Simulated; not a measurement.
# Ba8F15O, PBE: a self-consistent calculation at fixed positions

Program: an electronic-structure code (development build), plane waves with its own PAW datasets. The cell is a crystal's, with a point defect. It was generated, and needn't be a real material.

## Input

Lengths are in Å, energies in eV and positions fractional. Keys for the starting density, mixing and convergence are left out.

```yaml
crystal:
  lattice:
    - [0.0, 6.19148433, 6.19148433]
    - [6.19148433, 0.0, 6.19148433]
    - [6.19148433, 6.19148433, 0.0]
  atoms:
    - { symbol: Ba, position: [0.00154642, 0.00154642, 0.00154642] }
    - { symbol: Ba, position: [0.00154642, 0.00154642, 0.49536074] }
    - { symbol: Ba, position: [0.00154642, 0.49536074, 0.00154642] }
    - { symbol: Ba, position: [0.0, 0.5, 0.5] }
    - { symbol: Ba, position: [0.49536074, 0.00154642, 0.00154642] }
    - { symbol: Ba, position: [0.5, 0.0, 0.5] }
    - { symbol: Ba, position: [0.5, 0.5, 0.0] }
    - { symbol: Ba, position: [0.5, 0.5, 0.5] }
    - { symbol: F, position: [0.125, 0.125, 0.125] }
    - { symbol: F, position: [0.125, 0.125, 0.625] }
    - { symbol: F, position: [0.125, 0.625, 0.125] }
    - { symbol: F, position: [0.125, 0.625, 0.625] }
    - { symbol: F, position: [0.625, 0.125, 0.125] }
    - { symbol: F, position: [0.625, 0.125, 0.625] }
    - { symbol: F, position: [0.625, 0.625, 0.125] }
    - { symbol: F, position: [0.625, 0.625, 0.625] }
    - { symbol: F, position: [0.375, 0.375, 0.375] }
    - { symbol: F, position: [0.375, 0.375, 0.875] }
    - { symbol: F, position: [0.375, 0.875, 0.375] }
    - { symbol: F, position: [0.375, 0.875, 0.875] }
    - { symbol: F, position: [0.875, 0.375, 0.375] }
    - { symbol: F, position: [0.875, 0.375, 0.875] }
    - { symbol: F, position: [0.875, 0.875, 0.375] }
    - { symbol: O, position: [0.875, 0.875, 0.875], spin: 1.0 }
kpoints:
  mp_grid: { grid: [3, 3, 3], shift: [0.0, 0.0, 0.0] }
magnetization:
  spin_polarized: true
scf:
  occupations: { method: fermi_dirac }
hamiltonian:
  pseudopotentials: { kind: paw }
  xc: pbe
basis:
  ecutwfc: 420
```

## Result

- Free energy: -60334.2726 eV per cell, -2513.9280 eV per atom (its zero depends on the PAW datasets)
- Energy extrapolated to zero smearing: -60334.2469 eV per cell
- Valence electrons: 191
- k-points at the start of the run: 14 (the crystal's symmetry wasn't imposed)
- Spin: collinear
- Total spin moment of the cell: about 1.0 μB

Electrons near each atom are the smooth valence density's integral over a sphere (radii in Å: Ba 1.40, F 0.96, O 0.95). The spheres may overlap, only waves up to 11 Å⁻¹ are summed, and the values aren't ionic charges. The spin moments are the program's own, from other spheres that don't overlap.

| Atom | Electrons | Spin moment, μB |
|---|---|---|
| Ba 1 | 7.37 | 0.01 |
| Ba 2 | 7.37 | 0.01 |
| Ba 3 | 7.37 | 0.01 |
| Ba 4 | 7.37 | 0.00 |
| Ba 5 | 7.37 | 0.01 |
| Ba 6 | 7.37 | 0.00 |
| Ba 7 | 7.37 | 0.00 |
| Ba 8 | 7.37 | 0.00 |
| F 9 | 6.71 | 0.01 |
| F 10 | 6.70 | 0.00 |
| F 11 | 6.70 | 0.00 |
| F 12 | 6.70 | 0.01 |
| F 13 | 6.70 | 0.01 |
| F 14 | 6.70 | 0.00 |
| F 15 | 6.70 | 0.00 |
| F 16 | 6.70 | 0.00 |
| F 17 | 6.70 | 0.00 |
| F 18 | 6.70 | 0.00 |
| F 19 | 6.70 | 0.00 |
| F 20 | 6.70 | 0.00 |
| F 21 | 6.70 | 0.00 |
| F 22 | 6.70 | 0.00 |
| F 23 | 6.70 | 0.00 |
| O 24 | 5.40 | 0.88 |

Long-wave Fourier components of the smooth valence density, as its integral over the cell times exp(-iG·r), in electrons:

| h k l | d, Å | Re | Im |
|---|---|---|---|
| 0 0 1 | 7.149 | -0.73 | -1.17 |
| 0 1 0 | 7.149 | -0.73 | -1.17 |
| 1 0 0 | 7.149 | -0.73 | -1.17 |
| 1 1 1 | 7.149 | 0.73 | -1.17 |
| 0 1 1 | 6.191 | 0.00 | -1.54 |
| 1 0 1 | 6.191 | 0.00 | -1.61 |
| 1 1 0 | 6.191 | 0.00 | -1.61 |
| 0 1 -1 | 4.378 | -1.14 | 0.00 |
| 1 0 -1 | 4.378 | -1.04 | 0.00 |
| 1 1 2 | 4.378 | 1.04 | 0.00 |
| 1 2 1 | 4.378 | 1.04 | 0.00 |
| 1 -1 0 | 4.378 | -1.04 | 0.00 |
| 2 1 1 | 4.378 | 1.14 | 0.00 |
| 0 1 2 | 3.734 | 0.71 | -0.81 |

This state isn't known to be the ground state.
